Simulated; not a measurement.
# Y2Si2Al2ReN2F6, a composed functional: a self-consistent calculation at fixed positions

Program: an electronic-structure code (development build), plane waves with its own PAW datasets. The cell is a stack of two films. It was generated, and needn't be a real material.

## Input

Lengths are in Å, energies in eV and positions fractional. Keys for the starting density, mixing and convergence are left out.

```yaml
crystal:
  lattice:
    - [5.839339, 0.005355, -0.006949]
    - [0.003962, 4.307598, -0.005043]
    - [-0.012663, -0.01242, 10.628411]
  atoms:
    - { symbol: "Y", position: [0.590742, 0.49432, 0.383749] }
    - { symbol: "Y", position: [0.066428, 0.476495, 0.051418] }
    - { symbol: Si, position: [0.578959, 0.459164, 0.133206] }
    - { symbol: Si, position: [0.066237, 0.484506, 0.305045] }
    - { symbol: Al, position: [0.838306, 0.964557, 0.207372] }
    - { symbol: Al, position: [0.348887, 0.999126, 0.214268] }
    - { symbol: Re, position: [0.311479, 0.668986, 0.719442] }
    - { symbol: "N", position: [0.809039, 0.352047, 0.542477] }
    - { symbol: "N", position: [0.799179, 0.988354, 0.904047] }
    - { symbol: F, position: [0.319833, 0.88432, 0.88254] }
    - { symbol: F, position: [0.544119, 0.929969, 0.637298] }
    - { symbol: F, position: [0.085161, 0.931005, 0.632676] }
    - { symbol: F, position: [0.554911, 0.434631, 0.80947] }
    - { symbol: F, position: [0.079648, 0.462479, 0.797364] }
    - { symbol: F, position: [0.318108, 0.434762, 0.564936] }
kpoints:
  mp_grid: { grid: [3, 4, 2], shift: [0.0, 0.5, 0.0] }
magnetization:
  spin_polarized: false
scf:
  occupations: { method: fermi_dirac }
  lower_state_search: "off"
hamiltonian:
  pseudopotentials: { kind: paw }
  xc: { exchange: r2scan, correlation: pbe }
basis:
  ecutwfc: 500
```

## Result

- Free energy: -26572.8201 eV per cell, -1771.5213 eV per atom (its zero depends on the PAW datasets)
- Energy extrapolated to zero smearing: -26572.5790 eV per cell
- Valence electrons: 103
- k-points at the start of the run: 12
- Spin: not polarised

Electrons near each atom are the smooth valence density's integral over a sphere (radii in Å: Y 1.40, Si 1.40, Al 1.40, Re 1.40, N 1.02, F 0.96). The spheres may overlap, only waves up to 11 Å⁻¹ are summed, and the values aren't ionic charges.

| Atom | Electrons |
|---|---|
| Y 1 | 9.00 |
| Y 2 | 8.75 |
| Si 3 | 3.25 |
| Si 4 | 3.17 |
| Al 5 | 2.01 |
| Al 6 | 2.00 |
| Re 7 | 14.11 |
| N 8 | 4.30 |
| N 9 | 4.14 |
| F 10 | 6.73 |
| F 11 | 6.70 |
| F 12 | 6.68 |
| F 13 | 6.67 |
| F 14 | 6.79 |
| F 15 | 6.76 |

Long-wave Fourier components of the smooth valence density, as its integral over the cell times exp(-iG·r), in electrons:

| h k l | d, Å | Re | Im |
|---|---|---|---|
| 0 0 1 | 10.628 | -4.69 | 27.4 |
| 1 0 0 | 5.839 | -7.56 | -15.5 |
| 0 0 2 | 5.314 | -10.3 | -5.14 |
| 1 0 -1 | 5.123 | -6.99 | 3.61 |
| 1 0 1 | 5.113 | 27.1 | -6.61 |
| 0 1 0 | 4.308 | -20.9 | 7.32 |
| 0 1 -1 | 3.995 | 13.4 | -1.80 |
| 0 1 1 | 3.989 | -8.09 | 4.30 |
| 1 0 -2 | 3.935 | 15.5 | 14.6 |
| 1 0 2 | 3.926 | -2.03 | 2.33 |
| 0 0 3 | 3.543 | 1.71 | 0.41 |
| 1 1 0 | 3.470 | 13.1 | 0.73 |
| 1 -1 0 | 3.463 | -10.2 | 9.12 |
| 0 1 -2 | 3.350 | 0.04 | -3.77 |

This state isn't known to be the ground state.
